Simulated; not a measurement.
# In8N8, a composed functional: a self-consistent calculation at fixed positions

Program: an electronic-structure code (development build), plane waves with its own PAW datasets. The cell is a slab in vacuum. It was generated, and needn't be a real material.

## Input

Lengths are in Å, energies in eV and positions fractional. Keys for the starting density, mixing and convergence are left out.

```yaml
crystal:
  lattice:
    - [3.230418, 0.0, 0.0]
    - [1.664245, 2.856911, 0.0]
    - [0.0, 0.0, 28.956157]
  atoms:
    - { symbol: In, position: [0.585679, 0.575435, 0.022711] }
    - { symbol: In, position: [0.881949, 0.928674, 0.111669] }
    - { symbol: In, position: [0.220202, 0.282078, 0.205176] }
    - { symbol: In, position: [0.517502, 0.653667, 0.295507] }
    - { symbol: In, position: [0.863402, 0.986045, 0.3874] }
    - { symbol: In, position: [0.177204, 0.35357, 0.476355] }
    - { symbol: In, position: [0.48691, 0.668032, 0.565378] }
    - { symbol: In, position: [0.78924, 0.071433, 0.657729] }
    - { symbol: "N", position: [0.224801, 0.27693, 0.070535] }
    - { symbol: "N", position: [0.566124, 0.621319, 0.154799] }
    - { symbol: "N", position: [0.901504, 0.967581, 0.249841] }
    - { symbol: "N", position: [0.203293, 0.308917, 0.342887] }
    - { symbol: "N", position: [0.497488, 0.668938, 0.431248] }
    - { symbol: "N", position: [0.860542, 0.011659, 0.521345] }
    - { symbol: "N", position: [0.155633, 0.36913, 0.610117] }
    - { symbol: "N", position: [0.493137, 0.697424, 0.702904] }
kpoints:
  mp_grid: { grid: [6, 6, 1], shift: [0.0, 0.0, 0.0] }
magnetization:
  spin_polarized: false
scf:
  occupations: { method: fermi_dirac }
  lower_state_search: "off"
hamiltonian:
  pseudopotentials: { kind: paw }
  xc: { exchange: r2scan, correlation: pbe }
basis:
  ecutwfc: 500
```

## Result

- Free energy: -47966.7441 eV per cell, -2997.9215 eV per atom (its zero depends on the PAW datasets)
- Energy extrapolated to zero smearing: -47966.6563 eV per cell
- Valence electrons: 144
- k-points at the start of the run: 20
- Spin: not polarised

Electrons near each atom are the smooth valence density's integral over a sphere (radii in Å: In 1.40, N 1.02). The spheres may overlap, only waves up to 11 Å⁻¹ are summed, and the values aren't ionic charges.

| Atom | Electrons |
|---|---|
| In 1 | 11.43 |
| In 2 | 11.74 |
| In 3 | 11.53 |
| In 4 | 11.57 |
| In 5 | 11.65 |
| In 6 | 11.63 |
| In 7 | 11.67 |
| In 8 | 11.55 |
| N 9 | 4.96 |
| N 10 | 4.91 |
| N 11 | 4.95 |
| N 12 | 4.93 |
| N 13 | 4.97 |
| N 14 | 4.97 |
| N 15 | 4.91 |
| N 16 | 4.46 |

Long-wave Fourier components of the smooth valence density, as its integral over the cell times exp(-iG·r), in electrons:

| h k l | d, Å | Re | Im |
|---|---|---|---|
| 0 0 1 | 28.956 | -29.1 | -38.1 |
| 0 0 2 | 14.478 | 9.65 | -29.5 |
| 0 0 3 | 9.652 | 9.74 | -5.05 |
| 0 0 4 | 7.239 | -3.79 | -3.14 |
| 0 0 5 | 5.791 | -1.72 | -11.7 |
| 0 0 6 | 4.826 | 5.47 | -5.99 |
| 0 0 7 | 4.137 | 2.21 | 3.00 |
| 0 0 8 | 3.619 | -0.84 | -4.49 |
| 0 0 9 | 3.217 | 8.46 | -5.82 |
| 0 0 10 | 2.896 | 10.2 | 3.25 |
| 0 1 0 | 2.857 | -2.22 | 3.17 |
| 0 1 1 | 2.843 | -3.49 | 2.46 |
| 0 1 -1 | 2.843 | -2.59 | 1.11 |
| 1 1 0 | 2.833 | 7.24 | -2.15 |

This state isn't known to be the ground state.
